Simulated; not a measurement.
# Nb4B8Co4, PBE: a self-consistent calculation at fixed positions

Program: an electronic-structure code (development build), plane waves with its own PAW datasets. The cell is strained, with displaced atoms. It was generated, and needn't be a real material.

## Input

Lengths are in Å, energies in eV and positions fractional. Keys for the starting density, mixing and convergence are left out.

```yaml
crystal:
  lattice:
    - [5.899432, -0.010563, 0.044198]
    - [-0.005453, 3.039552, -0.003632]
    - [0.059945, -0.009543, 8.015538]
  atoms:
    - { symbol: Nb, position: [0.144679, 0.247904, 0.139033] }
    - { symbol: Nb, position: [0.362296, 0.757176, 0.629823] }
    - { symbol: Nb, position: [0.645623, 0.229524, 0.372489] }
    - { symbol: Nb, position: [0.873798, 0.76705, 0.874439] }
    - { symbol: B, position: [0.171221, 0.235821, 0.811398] }
    - { symbol: B, position: [0.32378, 0.75663, 0.299587] }
    - { symbol: B, position: [0.662364, 0.247103, 0.693261] }
    - { symbol: B, position: [0.834233, 0.756439, 0.19388] }
    - { symbol: B, position: [0.241049, 0.26284, 0.39723] }
    - { symbol: B, position: [0.257403, 0.764083, 0.904378] }
    - { symbol: B, position: [0.742287, 0.272832, 0.091024] }
    - { symbol: B, position: [0.76235, 0.737463, 0.59602] }
    - { symbol: Co, position: [0.002588, 0.253353, 0.630649] }
    - { symbol: Co, position: [0.516858, 0.760749, 0.122025] }
    - { symbol: Co, position: [0.498513, 0.272063, 0.885074] }
    - { symbol: Co, position: [0.002668, 0.754898, 0.3769] }
kpoints:
  mp_grid: { grid: [3, 6, 3], shift: [0.0, 0.5, 0.5] }
magnetization:
  spin_polarized: false
scf:
  occupations: { method: fermi_dirac }
  lower_state_search: "off"
hamiltonian:
  pseudopotentials: { kind: paw }
  xc: pbe
basis:
  ecutwfc: 420
```

## Result

- Free energy: -39968.0054 eV per cell, -2498.0003 eV per atom (its zero depends on the PAW datasets)
- Energy extrapolated to zero smearing: -39967.8524 eV per cell
- Valence electrons: 144
- k-points at the start of the run: 27
- Spin: not polarised

Electrons near each atom are the smooth valence density's integral over a sphere (radii in Å: Nb 1.40, B 1.15, Co 1.39). The spheres may overlap, only waves up to 11 Å⁻¹ are summed, and the values aren't ionic charges.

| Atom | Electrons |
|---|---|
| Nb 1 | 11.94 |
| Nb 2 | 11.79 |
| Nb 3 | 11.80 |
| Nb 4 | 11.84 |
| B 5 | 3.81 |
| B 6 | 3.76 |
| B 7 | 3.61 |
| B 8 | 3.75 |
| B 9 | 3.45 |
| B 10 | 3.43 |
| B 11 | 3.42 |
| B 12 | 3.36 |
| Co 13 | 17.94 |
| Co 14 | 18.02 |
| Co 15 | 17.90 |
| Co 16 | 18.05 |

Long-wave Fourier components of the smooth valence density, as its integral over the cell times exp(-iG·r), in electrons:

| h k l | d, Å | Re | Im |
|---|---|---|---|
| 0 0 1 | 8.015 | 1.09 | -0.65 |
| 1 0 0 | 5.899 | 0.84 | 0.34 |
| 1 0 1 | 4.785 | -23.3 | 1.56 |
| 1 0 -1 | 4.717 | -25.6 | 0.24 |
| 0 0 2 | 4.007 | -4.18 | 0.14 |
| 1 0 2 | 3.338 | -15.0 | 2.79 |
| 1 0 -2 | 3.292 | 8.52 | 0.35 |
| 0 1 0 | 3.039 | 1.24 | 0.10 |
| 2 0 0 | 2.950 | 37.0 | -2.96 |
| 0 1 -1 | 2.844 | -18.4 | 1.56 |
| 0 1 1 | 2.840 | 16.7 | -2.24 |
| 2 0 1 | 2.781 | -14.6 | 1.28 |
| 2 0 -1 | 2.755 | 17.1 | -2.51 |
| 1 -1 0 | 2.706 | 1.96 | 0.16 |

This state isn't known to be the ground state.
